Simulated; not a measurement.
# Au2Rb2Zr2, HSE06: a self-consistent calculation at fixed positions

Program: an electronic-structure code (development build), plane waves with its own PAW datasets. The cell is a known structure type with other elements put in, at an estimated volume. It was generated, and needn't be a real material.

## Input

Lengths are in Å, energies in eV and positions fractional. Keys for the starting density, mixing and convergence are left out.

```yaml
crystal:
  lattice:
    - [3.327371, 4.087828, 0.0]
    - [3.327371, -4.087828, 0.0]
    - [0.0, 0.0, -6.617454]
  atoms:
    - { symbol: Au, position: [0.0, 0.0, 0.0] }
    - { symbol: Au, position: [0.0, 0.0, 0.5] }
    - { symbol: Rb, position: [0.369, 0.631, 0.75] }
    - { symbol: Rb, position: [0.631, 0.369, 0.25] }
    - { symbol: Zr, position: [0.7933, 0.2067, 0.75] }
    - { symbol: Zr, position: [0.2067, 0.7933, 0.25] }
kpoints:
  mp_grid: { grid: [2, 2, 2], shift: [0, 0, 0] }
magnetization:
  spin_polarized: false
scf:
  occupations: { method: fermi_dirac }
hamiltonian:
  pseudopotentials: { kind: paw }
  xc: hse06
basis:
  ecutwfc: 420
```

## Result

The hybrid ran on the mesh above. Its free energy and density were then corrected to a 4×4×3 mesh, by adding the change that a PBE run showed between the two meshes.

- Free energy: -41207.9965 eV per cell, -6867.9994 eV per atom (its zero depends on the PAW datasets)
- Valence electrons: 80
- k-points at the start of the run: 6
- Spin: not polarised

Electrons near each atom are the smooth valence density's integral over a sphere (radii in Å: Au 1.40, Rb 1.40, Zr 1.40). The spheres may overlap, only waves up to 11 Å⁻¹ are summed, and the values aren't ionic charges.

| Atom | Electrons |
|---|---|
| Au 1 | 18.18 |
| Au 2 | 18.18 |
| Rb 3 | 7.52 |
| Rb 4 | 7.52 |
| Zr 5 | 10.29 |
| Zr 6 | 10.29 |

Long-wave Fourier components of the smooth valence density, as its integral over the cell times exp(-iG·r), in electrons:

| h k l | d, Å | Re | Im |
|---|---|---|---|
| 0 1 0 | 5.161 | 28.2 | 0.00 |
| 1 0 0 | 5.161 | 28.2 | 0.00 |
| 1 -1 0 | 4.088 | 15.1 | 0.00 |
| 0 1 1 | 4.070 | 6.63 | 0.00 |
| 0 1 -1 | 4.070 | -6.63 | 0.00 |
| 1 0 1 | 4.070 | -6.63 | 0.00 |
| 1 0 -1 | 4.070 | 6.63 | 0.00 |
| 1 -1 1 | 3.478 | -16.9 | 0.00 |
| 1 -1 -1 | 3.478 | 16.9 | 0.00 |
| 1 1 0 | 3.327 | 47.8 | 0.00 |
| 0 0 2 | 3.309 | 3.51 | 0.00 |
| 0 1 2 | 2.785 | 23.9 | 0.00 |
| 0 1 -2 | 2.785 | 23.9 | 0.00 |
| 1 0 2 | 2.785 | 23.9 | 0.00 |

This state isn't known to be the ground state.
